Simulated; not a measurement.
# W2As4, r2SCAN with spin-orbit coupling: a self-consistent calculation at fixed positions

Program: an electronic-structure code (development build), plane waves with its own PAW datasets. The cell is a known structure type with other elements put in, then strained and with its atoms displaced. It was generated, and needn't be a real material.

## Input

Lengths are in Å, energies in eV and positions fractional. Keys for the starting density, mixing and convergence are left out.

```yaml
crystal:
  lattice:
    - [3.07226, 0.04854, -0.000935]
    - [-1.494093, 2.668855, 0.013798]
    - [-0.003694, 0.060781, 12.389369]
  atoms:
    - { symbol: W, position: [0.386451, 0.723067, 0.233975], spin: 1, spin_axis: [-0.0003, 0.00491, 0.99999] }
    - { symbol: W, position: [0.601225, 0.327306, 0.738205], spin: 1, spin_axis: [-0.0003, 0.00491, 0.99999] }
    - { symbol: As, position: [0.304871, 0.621607, 0.611605] }
    - { symbol: As, position: [0.741825, 0.40507, 0.093649] }
    - { symbol: As, position: [0.255739, 0.603958, 0.879738] }
    - { symbol: As, position: [0.520377, 0.283558, 0.370049] }
kpoints:
  mp_grid: { grid: [7, 7, 2], shift: [0.0, 0.0, 0.5] }
magnetization:
  noncollinear: true
  spin_orbit: true
scf:
  occupations: { method: fermi_dirac }
hamiltonian:
  pseudopotentials: { kind: paw_fr }
  xc: r2scan
basis:
  ecutwfc: 500
```

## Result

- Free energy: -40189.2578 eV per cell, -6698.2096 eV per atom (its zero depends on the PAW datasets)
- Energy extrapolated to zero smearing: -40189.2030 eV per cell
- Valence electrons: 88
- k-points at the start of the run: 98
- Spin: spinor wavefunctions, with every site's spin moment under 0.01 μB

Electrons near each atom are the smooth valence density's integral over a sphere (radii in Å: W 1.40, As 1.40). The spheres may overlap, only waves up to 11 Å⁻¹ are summed, and the values aren't ionic charges.

| Atom | Electrons |
|---|---|
| W 1 | 13.00 |
| W 2 | 13.11 |
| As 3 | 14.69 |
| As 4 | 14.37 |
| As 5 | 14.36 |
| As 6 | 14.52 |

Long-wave Fourier components of the smooth valence density, as the integral over the cell of the density times exp(-iG·r), in electrons:

| h k l | d, Å | Re | Im |
|---|---|---|---|
| 0 0 1 | 12.389 | 1.97 | 0.73 |
| 0 0 2 | 6.194 | -15.9 | -2.98 |
| 0 0 3 | 4.130 | 4.51 | -0.08 |
| 0 0 4 | 3.097 | -22.9 | -5.48 |
| 1 0 0 | 2.704 | -23.7 | -8.08 |
| 0 1 0 | 2.692 | -28.1 | -1.57 |
| 1 0 1 | 2.645 | 17.9 | 10.5 |
| 1 0 -1 | 2.640 | -2.00 | 1.66 |
| 0 1 1 | 2.636 | -10.7 | -3.51 |
| 1 -1 0 | 2.632 | -17.3 | -1.97 |
| 0 1 -1 | 2.625 | 0.46 | 7.67 |
| 1 -1 -1 | 2.578 | 4.32 | 1.41 |
| 1 -1 1 | 2.572 | -15.6 | -1.88 |
| 1 0 2 | 2.482 | 16.0 | -2.46 |

This state isn't known to be the ground state.
